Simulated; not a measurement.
# S4Tl2Os2, PBE with spin-orbit coupling: a self-consistent calculation at fixed positions

Program: an electronic-structure code (development build), plane waves with its own PAW datasets. The cell is a known structure type with other elements put in, at an estimated volume. It was generated, and needn't be a real material.

## Input

Lengths are in Å, energies in eV and positions fractional. Keys for the starting density, mixing and convergence are left out.

```yaml
crystal:
  lattice:
    - [0.0, 5.393359, 0.0]
    - [5.881119, -2.696679, 0.0]
    - [3.29716, 0.0, -6.158214]
  atoms:
    - { symbol: S, position: [0.5357, 0.0714, 0.7101] }
    - { symbol: S, position: [0.4643, 0.9286, 0.2899] }
    - { symbol: Tl, position: [0.1752, 0.3504, 0.3686] }
    - { symbol: Tl, position: [0.8248, 0.6496, 0.6314] }
    - { symbol: Os, position: [0.2493, 0.0, 0.0], spin: 2, spin_axis: [0.47201, 0.0, -0.88159] }
    - { symbol: Os, position: [0.7507, 0.0, 0.0], spin: 2, spin_axis: [0.47201, 0.0, -0.88159] }
    - { symbol: S, position: [0.1783, 0.3566, 0.9093] }
    - { symbol: S, position: [0.8217, 0.6434, 0.0907] }
kpoints:
  mp_grid: { grid: [4, 4, 3], shift: [0.0, 0.0, 0.0] }
magnetization:
  noncollinear: true
  spin_orbit: true
scf:
  occupations: { method: fermi_dirac }
hamiltonian:
  pseudopotentials: { kind: paw_fr }
  xc: pbe
basis:
  ecutwfc: 420
```

## Result

- Free energy: -49396.6457 eV per cell, -6174.5807 eV per atom (its zero depends on the PAW datasets)
- Energy extrapolated to zero smearing: -49396.5686 eV per cell
- Valence electrons: 82
- k-points at the start of the run: 17
- Spin: spinor wavefunctions, with every site's spin moment under 0.01 μB

Electrons near each atom are the smooth valence density's integral over a sphere (radii in Å: S 1.32, Tl 1.40, Os 1.40). The spheres may overlap, only waves up to 11 Å⁻¹ are summed, and the values aren't ionic charges.

| Atom | Electrons |
|---|---|
| S 1 | 5.44 |
| S 2 | 5.44 |
| Tl 3 | 11.14 |
| Tl 4 | 11.14 |
| Os 5 | 15.10 |
| Os 6 | 15.10 |
| S 7 | 5.43 |
| S 8 | 5.43 |

Long-wave Fourier components of the smooth valence density, as its integral over the cell times exp(-iG·r), in electrons:

| h k l | d, Å | Re | Im |
|---|---|---|---|
| 0 0 1 | 6.158 | 18.6 | 0.00 |
| 0 1 1 | 5.423 | 23.3 | 0.00 |
| 0 1 0 | 5.185 | 16.5 | 0.00 |
| 1 0 0 | 4.785 | 4.31 | 0.00 |
| 1 -1 0 | 4.785 | 4.31 | 0.00 |
| 1 0 1 | 4.254 | -10.6 | 0.00 |
| 1 -1 -1 | 4.254 | -10.6 | 0.00 |
| 0 1 2 | 3.460 | 30.4 | 0.00 |
| 1 0 -1 | 3.433 | 7.68 | 0.00 |
| 1 -1 1 | 3.433 | 7.68 | 0.00 |
| 0 1 -1 | 3.277 | 25.2 | 0.00 |
| 1 1 1 | 3.161 | 3.90 | 0.00 |
| 1 -2 -1 | 3.161 | 3.90 | 0.00 |
| 0 0 2 | 3.079 | 14.9 | 0.00 |

This state isn't known to be the ground state.
